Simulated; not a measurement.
# As4Cm4, a composed functional: a self-consistent calculation at fixed positions

Program: an electronic-structure code (development build), plane waves with its own PAW datasets. The cell is a crystal's, with a point defect. It was generated, and needn't be a real material.

## Input

Lengths are in Å, energies in eV and positions fractional. Keys for the starting density, mixing and convergence are left out.

```yaml
crystal:
  lattice:
    - [-6.344652, -0.122822, 0.056421]
    - [-0.056421, -0.072578, 6.053733]
    - [3.266937, 5.812139, 2.926078]
  atoms:
    - { symbol: As, position: [0.790326, 0.250606, 0.505004] }
    - { symbol: Cm, position: [0.265431, 0.745915, 0.51487] }
    - { symbol: Cm, position: [0.006805, 0.533512, 0.970617] }
    - { symbol: Cm, position: [0.53881, 0.962585, 0.032726] }
    - { symbol: As, position: [0.016864, 0.941043, 0.00912] }
    - { symbol: As, position: [0.449374, 0.509155, 0.945548] }
    - { symbol: As, position: [0.745224, 0.743113, 0.500115] }
    - { symbol: Cm, position: [0.215536, 0.262114, 0.50436] }
kpoints:
  mp_grid: { grid: [4, 4, 3], shift: [0.5, 0.0, 0.5] }
magnetization:
  spin_polarized: false
scf:
  occupations: { method: gaussian, width: 0.0213 }
  lower_state_search: "off"
hamiltonian:
  pseudopotentials: { kind: paw }
  xc: { exchange: { b88: 0.18, rpw86: 0.82 }, correlation: pbe }
basis:
  ecutwfc: 420
```

## Result

- Free energy: -84695.5977 eV per cell, -10586.9497 eV per atom (its zero depends on the PAW datasets)
- Energy extrapolated to zero smearing: -84695.5931 eV per cell
- Valence electrons: 132
- k-points at the start of the run: 24
- Spin: not polarised

Electrons near each atom are the smooth valence density's integral over a sphere (radii in Å: As 1.40, Cm 1.40). The spheres may overlap, only waves up to 11 Å⁻¹ are summed, and the values aren't ionic charges.

| Atom | Electrons |
|---|---|
| As 1 | 13.80 |
| Cm 2 | 15.66 |
| Cm 3 | 15.58 |
| Cm 4 | 15.50 |
| As 5 | 14.11 |
| As 6 | 14.19 |
| As 7 | 14.11 |
| Cm 8 | 15.69 |

Long-wave Fourier components of the smooth valence density, as its integral over the cell times exp(-iG·r), in electrons:

| h k l | d, Å | Re | Im |
|---|---|---|---|
| 0 0 1 | 5.782 | -1.29 | 5.65 |
| 1 0 -1 | 5.656 | -6.39 | -0.24 |
| 1 0 0 | 5.467 | 5.61 | -5.46 |
| 0 1 0 | 5.415 | -3.07 | 12.0 |
| 0 1 1 | 5.310 | 1.40 | 1.11 |
| 1 1 0 | 4.416 | -2.20 | 3.08 |
| 1 -1 -1 | 4.340 | -1.61 | -7.85 |
| 1 1 -1 | 3.589 | 0.70 | 10.2 |
| 1 -1 -2 | 3.488 | -1.28 | 0.64 |
| 1 -1 0 | 3.454 | -0.53 | 9.28 |
| 1 1 1 | 3.435 | -1.16 | 18.5 |
| 1 0 -2 | 3.354 | 5.64 | -1.57 |
| 0 1 -1 | 3.287 | 1.68 | 17.3 |
| 1 0 1 | 3.236 | 0.42 | -2.73 |

This state isn't known to be the ground state.
